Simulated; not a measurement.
# Cr2O6Sr2, PBE: a self-consistent calculation at fixed positions

Program: an electronic-structure code (development build), plane waves with its own PAW datasets. The cell is a known structure type with other elements put in, at an estimated volume. It was generated, and needn't be a real material.

## Input

Lengths are in Å, energies in eV and positions fractional. Keys for the starting density, mixing and convergence are left out.

```yaml
crystal:
  lattice:
    - [3.7943578, 0.0, 0.0]
    - [0.0, 3.7943578, 0.0]
    - [0.0, 0.0, 7.5887156]
  atoms:
    - { symbol: Cr, position: [0.0, 0.0, 0.0], spin: 2.0 }
    - { symbol: Cr, position: [0.0, 0.0, 0.5], spin: -2.0 }
    - { symbol: O, position: [0.5, 0.0, 0.0] }
    - { symbol: O, position: [0.5, 0.0, 0.5] }
    - { symbol: O, position: [0.0, 0.5, 0.0] }
    - { symbol: O, position: [0.0, 0.5, 0.5] }
    - { symbol: O, position: [0.0, 0.0, 0.25] }
    - { symbol: O, position: [0.0, 0.0, 0.75] }
    - { symbol: Sr, position: [0.5, 0.5, 0.25] }
    - { symbol: Sr, position: [0.5, 0.5, 0.75] }
kpoints:
  mp_grid: { grid: [5, 5, 3], shift: [0.0, 0.0, 0.0] }
magnetization:
  spin_polarized: true
scf:
  occupations: { method: fermi_dirac, width: 0.0304 }
hamiltonian:
  pseudopotentials: { kind: paw }
  xc: pbe
basis:
  ecutwfc: 420
```

## Result

- Free energy: -17257.5091 eV per cell, -1725.7509 eV per atom (its zero depends on the PAW datasets)
- Energy extrapolated to zero smearing: -17257.4946 eV per cell
- Valence electrons: 84
- k-points at the start of the run: 12
- Spin: collinear
- Total spin moment of the cell: about 0.1 μB

Electrons near each atom are the smooth valence density's integral over a sphere (radii in Å: Cr 1.40, O 0.95, Sr 1.40). The spheres may overlap, only waves up to 11 Å⁻¹ are summed, and the values aren't ionic charges. The spin moments are the program's own, from other spheres that don't overlap.

| Atom | Electrons | Spin moment, μB |
|---|---|---|
| Cr 1 | 14.85 | 1.44 |
| Cr 2 | 14.85 | -1.37 |
| O 3 | 5.74 | 0.01 |
| O 4 | 5.74 | 0.00 |
| O 5 | 5.74 | 0.01 |
| O 6 | 5.74 | 0.00 |
| O 7 | 5.74 | 0.00 |
| O 8 | 5.74 | 0.00 |
| Sr 9 | 8.12 | 0.00 |
| Sr 10 | 8.12 | 0.00 |

Long-wave Fourier components of the smooth valence density, as its integral over the cell times exp(-iG·r), in electrons:

| h k l | d, Å | Re | Im |
|---|---|---|---|
| 0 0 2 | 3.794 | 19.2 | 0.00 |
| 0 1 0 | 3.794 | 19.2 | 0.00 |
| 1 0 0 | 3.794 | 19.2 | 0.00 |
| 0 1 2 | 2.683 | 16.7 | 0.00 |
| 0 1 -2 | 2.683 | 16.7 | 0.00 |
| 1 0 2 | 2.683 | 16.7 | 0.00 |
| 1 0 -2 | 2.683 | 16.7 | 0.00 |
| 1 1 0 | 2.683 | 16.8 | 0.00 |
| 1 -1 0 | 2.683 | 16.8 | 0.00 |
| 1 1 2 | 2.191 | -11.8 | 0.00 |
| 1 1 -2 | 2.191 | -11.8 | 0.00 |
| 1 -1 2 | 2.191 | -11.8 | 0.00 |
| 1 -1 -2 | 2.191 | -11.8 | 0.00 |
| 0 0 4 | 1.897 | 33.1 | 0.00 |

This state isn't known to be the ground state.
